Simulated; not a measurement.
# Si4Nd2, PBE +U: a self-consistent calculation at fixed positions

Program: an electronic-structure code (development build), plane waves with its own PAW datasets. The cell is a known structure type with other elements put in, at an estimated volume. It was generated, and needn't be a real material.

## Input

Lengths are in Å, energies in eV and positions fractional. Keys for the starting density, mixing and convergence are left out.

```yaml
crystal:
  lattice:
    - [2.0774955, 3.59832829, 0.0]
    - [-2.0774955, 3.59832829, 4.24732398]
    - [4.154991, 0.0, 4.24732398]
  atoms:
    - { symbol: Si, position: [0.25, 0.4167, 0.0833] }
    - { symbol: Si, position: [0.75, 0.9167, 0.5833] }
    - { symbol: Si, position: [0.24995, 0.08335, 0.41665] }
    - { symbol: Si, position: [0.74995, 0.58335, 0.91665] }
    - { symbol: Nd, position: [0.0, 0.0, 0.0], spin: 3.0 }
    - { symbol: Nd, position: [0.5, 0.5, 0.5], spin: -3.0 }
kpoints:
  mp_grid: { grid: [5, 4, 4], shift: [0.5, 0.0, 0.0] }
magnetization:
  spin_polarized: true
scf:
  occupations: { method: fermi_dirac }
hamiltonian:
  pseudopotentials: { kind: paw }
  xc: pbe
  hubbard: { projectors: atomic, sites: [{ species: Nd, l: f, u_eff: 3.04 }] }
basis:
  ecutwfc: 420
```

## Result

- Free energy: -17207.5751 eV per cell, -2867.9292 eV per atom (its zero depends on the PAW datasets)
- Energy extrapolated to zero smearing: -17207.4932 eV per cell
- Valence electrons: 44
- k-points at the start of the run: 42
- Spin: collinear
- Total spin moment of the cell: about 0.0 μB

Electrons near each atom are the smooth valence density's integral over a sphere (radii in Å: Si 1.40, Nd 1.40). The spheres may overlap, only waves up to 11 Å⁻¹ are summed, and the values aren't ionic charges. The spin moments are the program's own, from other spheres that don't overlap.

| Atom | Electrons | Spin moment, μB |
|---|---|---|
| Si 1 | 3.49 | 0.00 |
| Si 2 | 3.49 | 0.00 |
| Si 3 | 3.49 | 0.00 |
| Si 4 | 3.49 | 0.00 |
| Nd 5 | 11.53 | 3.20 |
| Nd 6 | 11.53 | -3.20 |

Long-wave Fourier components of the smooth valence density, as the integral over the cell of the density times exp(-iG·r), in electrons:

| h k l | d, Å | Re | Im |
|---|---|---|---|
| 0 1 1 | 4.247 | 9.92 | 0.00 |
| 1 1 0 | 3.598 | 12.6 | 0.00 |
| 0 1 -1 | 3.598 | 12.6 | 0.00 |
| 1 0 1 | 3.598 | 12.6 | 0.00 |
| 1 0 -1 | 2.745 | 13.1 | 0.00 |
| 1 2 1 | 2.745 | 13.1 | 0.00 |
| 0 0 2 | 2.745 | 13.1 | 0.00 |
| 0 2 0 | 2.745 | 13.1 | 0.00 |
| 1 -1 0 | 2.745 | 13.1 | 0.00 |
| 1 1 2 | 2.745 | 13.1 | 0.00 |
| 0 2 2 | 2.124 | 7.65 | 0.00 |
| 1 2 -1 | 2.078 | 7.33 | 0.00 |
| 2 1 1 | 2.078 | 7.31 | 0.00 |
| 1 -1 2 | 2.078 | 7.29 | 0.00 |

This state isn't known to be the ground state. An open f shell has many self-consistent states, and a run often ends in a higher one.
